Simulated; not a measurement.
# F5SNaMnCs2, PBE +U: a self-consistent calculation at fixed positions

Program: an electronic-structure code (development build), plane waves with its own PAW datasets. The cell is a crystal's, with a point defect. It was generated, and needn't be a real material.

## Input

Lengths are in Å, energies in eV and positions fractional. Keys for the starting density, mixing and convergence are left out.

```yaml
crystal:
  lattice:
    - [-0.023421, 4.579862, 4.577688]
    - [4.569015, -0.000154, 4.55442]
    - [4.58196, 4.56954, -0.013098]
  atoms:
    - { symbol: F, position: [0.784807, 0.185339, 0.220283] }
    - { symbol: S, position: [0.217345, 0.789553, 0.227935] }
    - { symbol: F, position: [0.206735, 0.778662, 0.801131] }
    - { symbol: F, position: [0.795672, 0.247156, 0.76574] }
    - { symbol: F, position: [0.224565, 0.201484, 0.805238] }
    - { symbol: F, position: [0.78188, 0.776163, 0.219671] }
    - { symbol: Na, position: [0.490034, 0.501121, 0.489331] }
    - { symbol: Mn, position: [0.025946, 0.995012, 0.988546] }
    - { symbol: Cs, position: [0.280157, 0.247092, 0.25618] }
    - { symbol: Cs, position: [0.777265, 0.746995, 0.725922] }
kpoints:
  mp_grid: { grid: [4, 4, 4], shift: [0.0, 0.0, 0.5] }
magnetization:
  spin_polarized: true
scf:
  occupations: { method: gaussian, width: 0.029 }
hamiltonian:
  pseudopotentials: { kind: paw }
  xc: pbe
  hubbard: { projectors: atomic, sites: [{ species: Mn, l: d, u_eff: 4.6 }] }
basis:
  ecutwfc: 420
```

## Result

- Free energy: -21675.1062 eV per cell, -2167.5106 eV per atom (its zero depends on the PAW datasets)
- Energy extrapolated to zero smearing: -21675.1047 eV per cell
- Valence electrons: 83
- k-points at the start of the run: 32
- Spin: collinear
- Total spin moment of the cell: about 3.0 μB

Electrons near each atom are the smooth valence density's integral over a sphere (radii in Å: F 0.96, S 1.32, Na 1.40, Mn 1.40, Cs 1.40). The spheres may overlap, only waves up to 11 Å⁻¹ are summed, and the values aren't ionic charges. The spin moments are the program's own, from other spheres that don't overlap.

| Atom | Electrons | Spin moment, μB |
|---|---|---|
| F 1 | 6.69 | -0.04 |
| S 2 | 5.59 | -0.19 |
| F 3 | 6.71 | -0.01 |
| F 4 | 6.67 | 0.00 |
| F 5 | 6.71 | -0.02 |
| F 6 | 6.65 | -0.04 |
| Na 7 | 8.24 | 0.00 |
| Mn 8 | 15.35 | 2.95 |
| Cs 9 | 6.71 | -0.01 |
| Cs 10 | 6.71 | -0.01 |

Eigenvalues of the Hubbard occupation matrices (spin up; spin down):

- Mn 8 3d: 0.70 0.77 0.99 0.99 1.00; 0.11 0.17 0.19 0.28 0.46

Long-wave Fourier components of the smooth valence density, as its integral over the cell times exp(-iG·r), in electrons:

| h k l | d, Å | Re | Im |
|---|---|---|---|
| 1 0 0 | 5.308 | 13.1 | -0.71 |
| 0 0 1 | 5.292 | 11.9 | 1.61 |
| 0 1 0 | 5.272 | 13.0 | -0.86 |
| 1 1 1 | 5.272 | 14.9 | -0.12 |
| 0 1 1 | 4.587 | 21.6 | -0.67 |
| 1 0 1 | 4.575 | 24.3 | 0.38 |
| 1 1 0 | 4.572 | 20.5 | -0.16 |
| 1 0 -1 | 3.251 | 12.2 | -6.55 |
| 1 -1 0 | 3.243 | 17.4 | -2.76 |
| 2 1 1 | 3.238 | 16.7 | 1.19 |
| 1 1 2 | 3.236 | 17.5 | 1.64 |
| 0 1 -1 | 3.231 | 17.0 | -0.10 |
| 1 2 1 | 3.226 | 12.6 | -4.72 |
| 1 -1 -1 | 2.773 | -0.97 | 0.62 |

This state isn't known to be the ground state.
